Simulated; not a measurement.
# Mn2Bi2, HSE06: a self-consistent calculation at fixed positions

Program: an electronic-structure code (development build), plane waves with its own PAW datasets. The cell is a known structure type with other elements put in, at an estimated volume. It was generated, and needn't be a real material.

## Input

Lengths are in Å, energies in eV and positions fractional. Keys for the starting density, mixing and convergence are left out.

```yaml
crystal:
  lattice:
    - [2.13881713, 3.70453546, 0.0]
    - [-2.13881713, 3.70453546, 0.0]
    - [0.0, 0.0, 5.95961667]
  atoms:
    - { symbol: Mn, position: [0.0, 0.0, 0.0], spin: 4.5 }
    - { symbol: Mn, position: [0.0, 0.0, 0.5], spin: -4.5 }
    - { symbol: Bi, position: [0.3333, 0.3334, 0.25] }
    - { symbol: Bi, position: [0.6666, 0.6667, 0.75] }
kpoints:
  mp_grid: { grid: [3, 3, 2], shift: [0, 0, 0] }
magnetization:
  spin_polarized: true
scf:
  occupations: { method: fermi_dirac }
hamiltonian:
  pseudopotentials: { kind: paw }
  xc: hse06
basis:
  ecutwfc: 420
```

## Result

The hybrid ran on the mesh above. Its free energy and density were then corrected to a 5×5×3 mesh, by adding the change that a PBE run showed between the two meshes.

- Free energy: -32596.8304 eV per cell, -8149.2076 eV per atom (its zero depends on the PAW datasets)
- Valence electrons: 60
- k-points at the start of the run: 8
- Spin: collinear
- Total spin moment of the cell: about -8.4 μB

Electrons near each atom are the smooth valence density's integral over a sphere (radii in Å: Mn 1.40, Bi 1.40). The spheres may overlap, only waves up to 11 Å⁻¹ are summed, and the values aren't ionic charges. The spin moments are the program's own, from other spheres that don't overlap.

| Atom | Electrons | Spin moment, μB |
|---|---|---|
| Mn 1 | 14.02 | -4.30 |
| Mn 2 | 14.02 | -4.30 |
| Bi 3 | 13.00 | 0.17 |
| Bi 4 | 13.00 | 0.17 |

Long-wave Fourier components of the smooth valence density, as its integral over the cell times exp(-iG·r), in electrons:

| h k l | d, Å | Re | Im |
|---|---|---|---|
| 0 1 0 | 3.704 | 13.3 | 0.00 |
| 1 0 0 | 3.704 | 13.3 | 0.00 |
| 1 1 0 | 3.704 | 13.4 | 0.00 |
| 0 1 1 | 3.146 | -14.4 | 0.00 |
| 0 1 -1 | 3.146 | 14.4 | 0.00 |
| 1 0 1 | 3.146 | -14.4 | 0.00 |
| 1 0 -1 | 3.146 | 14.4 | 0.00 |
| 1 1 1 | 3.146 | 14.4 | 0.00 |
| 1 1 -1 | 3.146 | -14.4 | 0.00 |
| 0 0 2 | 2.980 | 4.79 | 0.00 |
| 0 1 2 | 2.322 | 22.8 | 0.00 |
| 0 1 -2 | 2.322 | 22.8 | 0.00 |
| 1 0 2 | 2.322 | 22.8 | 0.00 |
| 1 0 -2 | 2.322 | 22.8 | 0.00 |

This state isn't known to be the ground state.
